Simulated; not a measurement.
# P6Ti8, a composed functional: a self-consistent calculation at fixed positions

Program: an electronic-structure code (development build), plane waves with its own PAW datasets. The cell matches entry 1539452 of the Crystallography Open Database, at 0.981 times its volume per atom.

## Input

Lengths are in Å, energies in eV and positions fractional. Keys for the starting density, mixing and convergence are left out.

```yaml
crystal:
  lattice:
    - [-3.690695, 3.690695, 3.690695]
    - [3.690695, -3.690695, 3.690695]
    - [3.690695, 3.690695, -3.690695]
  atoms:
    - { symbol: P, position: [0.25, 0.625, 0.375] }
    - { symbol: P, position: [0.375, 0.25, 0.625] }
    - { symbol: P, position: [0.75, 0.875, 0.125] }
    - { symbol: P, position: [0.125, 0.75, 0.875] }
    - { symbol: P, position: [0.625, 0.375, 0.25] }
    - { symbol: P, position: [0.875, 0.125, 0.75] }
    - { symbol: Ti, position: [0.148, 0.148, 0.148] }
    - { symbol: Ti, position: [0.852, 0.5, 0.0] }
    - { symbol: Ti, position: [0.5, 0.0, 0.352] }
    - { symbol: Ti, position: [0.0, 0.852, 0.5] }
    - { symbol: Ti, position: [0.352, 0.5, 0.0] }
    - { symbol: Ti, position: [0.648, 0.648, 0.648] }
    - { symbol: Ti, position: [0.0, 0.352, 0.5] }
    - { symbol: Ti, position: [0.5, 0.0, 0.852] }
kpoints:
  mp_grid: { grid: [4, 4, 4], shift: [0.5, 0.5, 0.5] }
magnetization:
  spin_polarized: false
scf:
  occupations: { method: fermi_dirac }
  lower_state_search: "off"
hamiltonian:
  pseudopotentials: { kind: paw }
  xc:
    exchange: { pbe: { weight: 1.0, kappa: 1.014, mu: 0.2405 } }
    correlation: lda
basis:
  ecutwfc: 420
```

## Result

- Free energy: -24917.4999 eV per cell, -1779.8214 eV per atom (its zero depends on the PAW datasets)
- Energy extrapolated to zero smearing: -24917.3373 eV per cell
- Valence electrons: 126
- k-points at the start of the run: 6
- Spin: not polarised

Electrons near each atom are the smooth valence density's integral over a sphere (radii in Å: P 1.39, Ti 1.40). The spheres may overlap, only waves up to 11 Å⁻¹ are summed, and the values aren't ionic charges.

| Atom | Electrons |
|---|---|
| P 1 | 5.02 |
| P 2 | 5.02 |
| P 3 | 5.02 |
| P 4 | 5.02 |
| P 5 | 5.02 |
| P 6 | 5.02 |
| Ti 7 | 11.20 |
| Ti 8 | 11.20 |
| Ti 9 | 11.20 |
| Ti 10 | 11.20 |
| Ti 11 | 11.20 |
| Ti 12 | 11.20 |
| Ti 13 | 11.20 |
| Ti 14 | 11.20 |

Long-wave Fourier components of the smooth valence density, as its integral over the cell times exp(-iG·r), in electrons:

| h k l | d, Å | Re | Im |
|---|---|---|---|
| 2 -1 0 | 3.013 | 15.2 | -8.88 |
| 2 -1 -1 | 3.013 | 15.2 | -8.88 |
| 0 1 1 | 3.013 | -15.2 | -8.88 |
| 0 1 -2 | 3.013 | -15.2 | -8.88 |
| 0 2 -1 | 3.013 | 15.2 | -8.88 |
| 1 0 1 | 3.013 | -15.2 | -8.88 |
| 1 0 -2 | 3.013 | 15.2 | 8.88 |
| 1 1 0 | 3.013 | -15.2 | -8.88 |
| 1 1 -2 | 3.013 | 15.2 | 8.88 |
| 1 -2 0 | 3.013 | -15.2 | -8.88 |
| 1 -2 1 | 3.013 | 15.2 | 8.88 |
| 2 0 -1 | 3.013 | -15.2 | 8.88 |
| 0 0 2 | 2.610 | 15.9 | 0.00 |
| 0 2 0 | 2.610 | 15.9 | 0.00 |

This state isn't known to be the ground state.
